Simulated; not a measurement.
# Pd4In2Sc4, a composed functional: a self-consistent calculation at fixed positions

Program: an electronic-structure code (development build), plane waves with its own PAW datasets. The cell is a known structure type with other elements put in, at an estimated volume. It was generated, and needn't be a real material.

## Input

Lengths are in Å, energies in eV and positions fractional. Keys for the starting density, mixing and convergence are left out.

```yaml
crystal:
  lattice:
    - [4.76194, 2.777953, 0.0]
    - [4.76194, -2.777953, 0.0]
    - [1.754664, 0.0, -7.498729]
  atoms:
    - { symbol: Pd, position: [0.27382, 0.99836, 0.99744] }
    - { symbol: Pd, position: [0.00164, 0.72618, 0.50256] }
    - { symbol: Pd, position: [0.72618, 0.00164, 0.00256] }
    - { symbol: Pd, position: [0.99836, 0.27382, 0.49744] }
    - { symbol: In, position: [0.1312, 0.8688, 0.75] }
    - { symbol: In, position: [0.8688, 0.1312, 0.25] }
    - { symbol: Sc, position: [0.49302, 0.21062, 0.64778] }
    - { symbol: Sc, position: [0.78938, 0.50698, 0.85222] }
    - { symbol: Sc, position: [0.50698, 0.78938, 0.35222] }
    - { symbol: Sc, position: [0.21062, 0.49302, 0.14778] }
kpoints:
  mp_grid: { grid: [4, 4, 3], shift: [0.5, 0.5, 0.0] }
magnetization:
  spin_polarized: false
scf:
  occupations: { method: fermi_dirac, width: 0.0201 }
  lower_state_search: "off"
hamiltonian:
  pseudopotentials: { kind: paw }
  xc: { exchange: { slater: 0.64, rpbe: 0.36 }, correlation: vwn5 }
basis:
  ecutwfc: 420
```

## Result

- Free energy: -47181.7192 eV per cell, -4718.1719 eV per atom (its zero depends on the PAW datasets)
- Energy extrapolated to zero smearing: -47181.7121 eV per cell
- Valence electrons: 142
- k-points at the start of the run: 16
- Spin: not polarised

Electrons near each atom are the smooth valence density's integral over a sphere (radii in Å: Pd 1.40, In 1.40, Sc 1.40). The spheres may overlap, only waves up to 11 Å⁻¹ are summed, and the values aren't ionic charges.

| Atom | Electrons |
|---|---|
| Pd 1 | 17.53 |
| Pd 2 | 17.53 |
| Pd 3 | 17.53 |
| Pd 4 | 17.53 |
| In 5 | 11.86 |
| In 6 | 11.86 |
| Sc 7 | 9.41 |
| Sc 8 | 9.41 |
| Sc 9 | 9.41 |
| Sc 10 | 9.41 |

Long-wave Fourier components of the smooth valence density, as the integral over the cell of the density times exp(-iG·r), in electrons:

| h k l | d, Å | Re | Im |
|---|---|---|---|
| 0 1 0 | 4.766 | 26.7 | 0.00 |
| 1 0 0 | 4.766 | 26.7 | 0.00 |
| 1 1 0 | 4.637 | 2.31 | 0.00 |
| 0 1 1 | 4.254 | 18.3 | 0.00 |
| 1 0 1 | 4.254 | -18.3 | 0.00 |
| 0 1 -1 | 3.825 | 23.0 | 0.00 |
| 1 0 -1 | 3.825 | -23.0 | 0.00 |
| 0 0 2 | 3.749 | 27.8 | 0.00 |
| 1 1 2 | 3.307 | 5.31 | 0.00 |
| 0 1 2 | 3.130 | 0.70 | 0.00 |
| 1 0 2 | 3.130 | 0.70 | 0.00 |
| 0 1 -2 | 2.792 | 22.3 | 0.00 |
| 1 0 -2 | 2.792 | 22.3 | 0.00 |
| 1 -1 0 | 2.778 | -12.8 | 0.00 |

This state isn't known to be the ground state.
